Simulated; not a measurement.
# SH, PBE: a self-consistent calculation at fixed positions

Program: an electronic-structure code (development build), plane waves with its own PAW datasets. The system is an isolated atom, molecule or cluster in a periodic box.

## Input

Lengths are in Å, energies in eV and positions fractional. Keys for the starting density, mixing and convergence are left out.

```yaml
crystal:
  lattice:
    - [10.984331, 0.0, 0.0]
    - [0.0, 10.456861, 0.0]
    - [0.0, 0.0, 11.425124]
  atoms:
    - { symbol: S, position: [0.520414118, 0.492856834, 0.447540232], spin: 1.0 }
    - { symbol: H, position: [0.479585882, 0.507143166, 0.552459768] }
kpoints:
  mp_grid: { grid: [1, 1, 1], shift: [0.0, 0.0, 0.0] }
magnetization:
  spin_polarized: true
scf:
  occupations: { method: fermi_dirac }
hamiltonian:
  pseudopotentials: { kind: paw }
  xc: pbe
basis:
  ecutwfc: 420
```

## Result

- Free energy: -916.3876 eV per cell, -458.1938 eV per atom (its zero depends on the PAW datasets)
- Energy extrapolated to zero smearing: -916.3183 eV per cell
- Valence electrons: 7
- k-points at the start of the run: 1
- Spin: collinear
- Total spin moment of the cell: about 1.0 μB

Electrons near each atom are the smooth valence density's integral over a sphere (radii in Å: S 1.32, H 0.66). The spheres may overlap, only waves up to 11 Å⁻¹ are summed, and the values aren't ionic charges. The spin moments are the program's own, from other spheres that don't overlap.

| Atom | Electrons | Spin moment, μB |
|---|---|---|
| S 1 | 5.22 | 0.11 |
| H 2 | 0.82 | 0.00 |

Long-wave Fourier components of the smooth valence density, as its integral over the cell times exp(-iG·r), in electrons:

| h k l | d, Å | Re | Im |
|---|---|---|---|
| 0 0 1 | 11.425 | -6.27 | -1.59 |
| 1 0 0 | 10.984 | -6.51 | 0.62 |
| 0 1 0 | 10.457 | -6.51 | -0.22 |
| 1 0 1 | 7.918 | 6.06 | 0.91 |
| 1 0 -1 | 7.918 | 5.60 | -2.02 |
| 0 1 1 | 7.714 | 5.76 | 1.65 |
| 0 1 -1 | 7.714 | 5.92 | -1.27 |
| 1 1 0 | 7.574 | 6.09 | -0.37 |
| 1 -1 0 | 7.574 | 6.03 | -0.77 |
| 1 1 1 | 6.313 | -5.61 | -1.02 |
| 1 1 -1 | 6.313 | -5.33 | 1.68 |
| 1 -1 1 | 6.313 | -5.70 | -0.65 |
| 1 -1 -1 | 6.313 | -5.11 | 2.03 |
| 0 0 2 | 5.713 | 4.46 | 2.47 |

This state isn't known to be the ground state.
